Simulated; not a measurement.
# Ru2F6, PBE: a self-consistent calculation at fixed positions

Program: an electronic-structure code (development build), plane waves with its own PAW datasets. The cell is strained, with displaced atoms. It was generated, and needn't be a real material.

## Input

Lengths are in Å, energies in eV and positions fractional. Keys for the starting density, mixing and convergence are left out.

```yaml
crystal:
  lattice:
    - [-0.064383, -2.639449, 3.941967]
    - [2.190409, -1.542093, -3.988458]
    - [3.206369, 1.725809, 4.028745]
  atoms:
    - { symbol: Ru, position: [0.972064, 0.004259, 0.025316] }
    - { symbol: Ru, position: [0.528752, 0.534601, 0.507879] }
    - { symbol: F, position: [0.428645, 0.938923, 0.768921] }
    - { symbol: F, position: [0.0764, 0.237672, 0.774858] }
    - { symbol: F, position: [0.723172, 0.58717, 0.762914] }
    - { symbol: F, position: [0.627907, 0.112402, 0.250046] }
    - { symbol: F, position: [0.907631, 0.750575, 0.254324] }
    - { symbol: F, position: [0.270146, 0.404943, 0.234188] }
kpoints:
  mp_grid: { grid: [5, 5, 4], shift: [0.5, 0.5, 0.0] }
magnetization:
  spin_polarized: false
scf:
  occupations: { method: fermi_dirac }
  lower_state_search: "off"
hamiltonian:
  pseudopotentials: { kind: paw }
  xc: pbe
basis:
  ecutwfc: 420
```

## Result

- Free energy: -16601.6601 eV per cell, -2075.2075 eV per atom (its zero depends on the PAW datasets)
- Energy extrapolated to zero smearing: -16601.5334 eV per cell
- Valence electrons: 74
- k-points at the start of the run: 51
- Spin: not polarised

Electrons near each atom are the smooth valence density's integral over a sphere (radii in Å: Ru 1.40, F 0.96). The spheres may overlap, only waves up to 11 Å⁻¹ are summed, and the values aren't ionic charges.

| Atom | Electrons |
|---|---|
| Ru 1 | 16.25 |
| Ru 2 | 15.75 |
| F 3 | 6.72 |
| F 4 | 6.75 |
| F 5 | 6.81 |
| F 6 | 6.87 |
| F 7 | 6.81 |
| F 8 | 6.78 |

Long-wave Fourier components of the smooth valence density, as its integral over the cell times exp(-iG·r), in electrons:

| h k l | d, Å | Re | Im |
|---|---|---|---|
| 0 0 1 | 4.685 | 2.54 | -1.40 |
| 1 -1 1 | 3.981 | 0.28 | 1.40 |
| 0 1 0 | 3.932 | 0.81 | 0.25 |
| 1 0 0 | 3.920 | -1.00 | 6.22 |
| 1 -1 0 | 3.589 | 23.8 | 2.86 |
| 0 1 -1 | 3.569 | 21.8 | -2.53 |
| 1 0 1 | 3.487 | 22.0 | -4.34 |
| 1 0 -1 | 2.682 | 15.6 | 1.92 |
| 1 -1 2 | 2.676 | 15.5 | -1.89 |
| 0 1 1 | 2.655 | 15.8 | -3.52 |
| 1 -2 1 | 2.402 | 1.10 | 2.42 |
| 2 -1 1 | 2.371 | -0.99 | 1.52 |
| 1 1 0 | 2.345 | 2.55 | -1.12 |
| 0 0 2 | 2.343 | -12.7 | -0.48 |

This state isn't known to be the ground state.
